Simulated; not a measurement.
# Mn6SnGe5Zr, PBE: a self-consistent calculation at fixed positions

Program: an electronic-structure code (development build), plane waves with its own PAW datasets. The cell is a crystal's, with a point defect. It was generated, and needn't be a real material.

## Input

Lengths are in Å, energies in eV and positions fractional. Keys for the starting density, mixing and convergence are left out.

```yaml
crystal:
  lattice:
    - [2.513519, 4.346916, -0.028768]
    - [-2.453364, 4.312185, -0.021174]
    - [-0.011968, -0.045443, 7.911954]
  atoms:
    - { symbol: Mn, position: [0.479181, 0.502048, 0.243583] }
    - { symbol: Mn, position: [0.490266, 0.002686, 0.256657] }
    - { symbol: Mn, position: [0.000267, 0.505531, 0.26375] }
    - { symbol: Mn, position: [0.012413, 0.499673, 0.748015] }
    - { symbol: Mn, position: [0.461498, 0.027604, 0.746022] }
    - { symbol: Mn, position: [0.476009, 0.503673, 0.742287] }
    - { symbol: Sn, position: [0.335589, 0.355719, 0.501835] }
    - { symbol: Ge, position: [0.667383, 0.676586, 0.498325] }
    - { symbol: Zr, position: [0.019701, 0.984229, 0.514337] }
    - { symbol: Ge, position: [0.998341, 0.003152, 0.169458] }
    - { symbol: Ge, position: [0.020438, 0.007574, 0.843597] }
    - { symbol: Ge, position: [0.337898, 0.338982, 0.000935] }
    - { symbol: Ge, position: [0.62629, 0.682129, 0.99409] }
kpoints:
  mp_grid: { grid: [4, 4, 3], shift: [0.0, 0.5, 0.5] }
magnetization:
  spin_polarized: false
scf:
  occupations: { method: fermi_dirac }
  lower_state_search: "off"
hamiltonian:
  pseudopotentials: { kind: paw }
  xc: pbe
basis:
  ecutwfc: 420
```

## Result

- Free energy: -55074.4750 eV per cell, -4236.4981 eV per atom (its zero depends on the PAW datasets)
- Energy extrapolated to zero smearing: -55074.1475 eV per cell
- Valence electrons: 186
- k-points at the start of the run: 24
- Spin: not polarised

Electrons near each atom are the smooth valence density's integral over a sphere (radii in Å: Mn 1.40, Sn 1.40, Ge 1.40, Zr 1.40). The spheres may overlap, only waves up to 11 Å⁻¹ are summed, and the values aren't ionic charges.

| Atom | Electrons |
|---|---|
| Mn 1 | 15.35 |
| Mn 2 | 15.27 |
| Mn 3 | 15.25 |
| Mn 4 | 15.30 |
| Mn 5 | 15.37 |
| Mn 6 | 15.46 |
| Sn 7 | 13.25 |
| Ge 8 | 13.63 |
| Zr 9 | 10.28 |
| Ge 10 | 13.29 |
| Ge 11 | 13.31 |
| Ge 12 | 13.47 |
| Ge 13 | 13.28 |

Long-wave Fourier components of the smooth valence density, as its integral over the cell times exp(-iG·r), in electrons:

| h k l | d, Å | Re | Im |
|---|---|---|---|
| 0 0 1 | 7.912 | 0.88 | 0.88 |
| 1 0 0 | 4.334 | -18.4 | -11.3 |
| 1 1 0 | 4.329 | -13.3 | 0.61 |
| 0 1 0 | 4.282 | -16.3 | 1.26 |
| 0 0 2 | 3.956 | -31.3 | 0.14 |
| 1 1 -1 | 3.816 | 5.02 | -1.35 |
| 1 0 -1 | 3.814 | -3.88 | -2.46 |
| 1 0 1 | 3.788 | 5.08 | -1.99 |
| 1 1 1 | 3.779 | 7.92 | -1.39 |
| 0 1 -1 | 3.771 | 2.84 | -2.40 |
| 0 1 1 | 3.761 | 7.04 | -2.71 |
| 1 1 -2 | 2.937 | -0.99 | 1.68 |
| 1 0 -2 | 2.934 | -3.16 | 4.51 |
| 0 1 -2 | 2.910 | 0.12 | 4.83 |

This state isn't known to be the ground state.
